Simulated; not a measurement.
# ZrCs2Cl6, r2SCAN: a self-consistent calculation at fixed positions

Program: an electronic-structure code (development build), plane waves with its own PAW datasets. The cell matches entry 1010196 of the Crystallography Open Database, at 1.050 times its volume per atom.

## Input

Lengths are in Å, energies in eV and positions fractional. Keys for the starting density, mixing and convergence are left out.

```yaml
crystal:
  lattice:
    - [0.0, 5.288248, 5.288248]
    - [5.288248, 0.0, 5.288248]
    - [5.288248, 5.288248, 0.0]
  atoms:
    - { symbol: Zr, position: [0.0, 0.0, 0.0] }
    - { symbol: Cs, position: [0.25, 0.25, 0.25] }
    - { symbol: Cs, position: [0.75, 0.75, 0.75] }
    - { symbol: Cl, position: [0.765, 0.235, 0.235] }
    - { symbol: Cl, position: [0.235, 0.765, 0.235] }
    - { symbol: Cl, position: [0.235, 0.765, 0.765] }
    - { symbol: Cl, position: [0.765, 0.235, 0.765] }
    - { symbol: Cl, position: [0.235, 0.235, 0.765] }
    - { symbol: Cl, position: [0.765, 0.765, 0.235] }
kpoints:
  mp_grid: { grid: [3, 3, 3], shift: [0.0, 0.0, 0.0] }
magnetization:
  spin_polarized: false
scf:
  occupations: { method: fermi_dirac }
  lower_state_search: "off"
hamiltonian:
  pseudopotentials: { kind: paw }
  xc: r2scan
basis:
  ecutwfc: 500
```

## Result

- Free energy: -22088.9571 eV per cell, -2454.3286 eV per atom (its zero depends on the PAW datasets)
- Energy extrapolated to zero smearing: -22088.9571 eV per cell
- Valence electrons: 72
- k-points at the start of the run: 4
- Spin: not polarised

Electrons near each atom are the smooth valence density's integral over a sphere (radii in Å: Zr 1.40, Cs 1.40, Cl 1.28). The spheres may overlap, only waves up to 11 Å⁻¹ are summed, and the values aren't ionic charges.

| Atom | Electrons |
|---|---|
| Zr 1 | 9.88 |
| Cs 2 | 6.67 |
| Cs 3 | 6.67 |
| Cl 4 | 6.25 |
| Cl 5 | 6.25 |
| Cl 6 | 6.25 |
| Cl 7 | 6.25 |
| Cl 8 | 6.25 |
| Cl 9 | 6.25 |

Long-wave Fourier components of the smooth valence density, as its integral over the cell times exp(-iG·r), in electrons:

| h k l | d, Å | Re | Im |
|---|---|---|---|
| 0 0 1 | 6.106 | 12.9 | 0.00 |
| 0 1 0 | 6.106 | 12.9 | 0.00 |
| 1 0 0 | 6.106 | 12.9 | 0.00 |
| 1 1 1 | 6.106 | 12.9 | 0.00 |
| 0 1 1 | 5.288 | 8.52 | 0.00 |
| 1 0 1 | 5.288 | 8.52 | 0.00 |
| 1 1 0 | 5.288 | 8.52 | 0.00 |
| 0 1 -1 | 3.739 | 6.90 | 0.00 |
| 1 0 -1 | 3.739 | 6.90 | 0.00 |
| 1 1 2 | 3.739 | 6.90 | 0.00 |
| 1 2 1 | 3.739 | 6.90 | 0.00 |
| 1 -1 0 | 3.739 | 6.90 | 0.00 |
| 2 1 1 | 3.739 | 6.90 | 0.00 |
| 0 1 2 | 3.189 | 5.40 | 0.00 |

This state isn't known to be the ground state.
